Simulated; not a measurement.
# Zn4Sr2Sb4, PBE: a self-consistent calculation at fixed positions

Program: an electronic-structure code (development build), plane waves with its own PAW datasets. The cell is strained, with displaced atoms. It was generated, and needn't be a real material.

## Input

Lengths are in Å, energies in eV and positions fractional. Keys for the starting density, mixing and convergence are left out.

```yaml
crystal:
  lattice:
    - [6.907156, 3.900908, 0.000985]
    - [-2.307512, 3.909787, 0.011472]
    - [-0.008991, 0.017523, 7.554575]
  atoms:
    - { symbol: Zn, position: [0.150447, 0.42942, 0.580113] }
    - { symbol: Zn, position: [0.634536, 0.994125, 0.606284] }
    - { symbol: Zn, position: [0.338321, 0.977052, 0.386149] }
    - { symbol: Zn, position: [0.807287, 0.530041, 0.362363] }
    - { symbol: Sr, position: [0.000355, 0.991003, 0.985035] }
    - { symbol: Sr, position: [0.484076, 0.494845, 0.978211] }
    - { symbol: Sb, position: [0.181897, 0.495098, 0.270383] }
    - { symbol: Sb, position: [0.671415, 0.989668, 0.199645] }
    - { symbol: Sb, position: [0.352036, 0.035943, 0.706234] }
    - { symbol: Sb, position: [0.805865, 0.458074, 0.741423] }
kpoints:
  mp_grid: { grid: [3, 4, 3], shift: [0.0, 0.0, 0.0] }
magnetization:
  spin_polarized: false
scf:
  occupations: { method: fermi_dirac }
  lower_state_search: "off"
hamiltonian:
  pseudopotentials: { kind: paw }
  xc: pbe
basis:
  ecutwfc: 420
```

## Result

- Free energy: -46305.3239 eV per cell, -4630.5324 eV per atom (its zero depends on the PAW datasets)
- Energy extrapolated to zero smearing: -46305.3104 eV per cell
- Valence electrons: 128
- k-points at the start of the run: 19
- Spin: not polarised

Electrons near each atom are the smooth valence density's integral over a sphere (radii in Å: Zn 1.40, Sr 1.40, Sb 1.40). The spheres may overlap, only waves up to 11 Å⁻¹ are summed, and the values aren't ionic charges.

| Atom | Electrons |
|---|---|
| Zn 1 | 11.27 |
| Zn 2 | 11.25 |
| Zn 3 | 11.29 |
| Zn 4 | 11.03 |
| Sr 5 | 8.04 |
| Sr 6 | 8.11 |
| Sb 7 | 13.33 |
| Sb 8 | 13.23 |
| Sb 9 | 13.44 |
| Sb 10 | 13.19 |

Long-wave Fourier components of the smooth valence density, as its integral over the cell times exp(-iG·r), in electrons:

| h k l | d, Å | Re | Im |
|---|---|---|---|
| 1 0 0 | 7.931 | -7.14 | 0.90 |
| 0 0 1 | 7.554 | -19.3 | -1.32 |
| 1 0 1 | 5.471 | -0.75 | 4.64 |
| 1 0 -1 | 5.469 | 3.12 | 11.2 |
| 0 1 0 | 4.539 | 1.09 | -5.70 |
| 1 -1 0 | 3.972 | -22.9 | 1.20 |
| 2 0 0 | 3.966 | -28.1 | -2.29 |
| 1 1 0 | 3.908 | -31.4 | -3.15 |
| 0 1 1 | 3.900 | 10.9 | 4.93 |
| 0 1 -1 | 3.882 | -8.01 | -0.28 |
| 0 0 2 | 3.777 | -19.9 | -6.07 |
| 1 -1 -1 | 3.522 | 7.84 | 2.38 |
| 2 0 1 | 3.512 | 10.1 | 9.48 |
| 2 0 -1 | 3.511 | 33.6 | -7.39 |

This state isn't known to be the ground state.
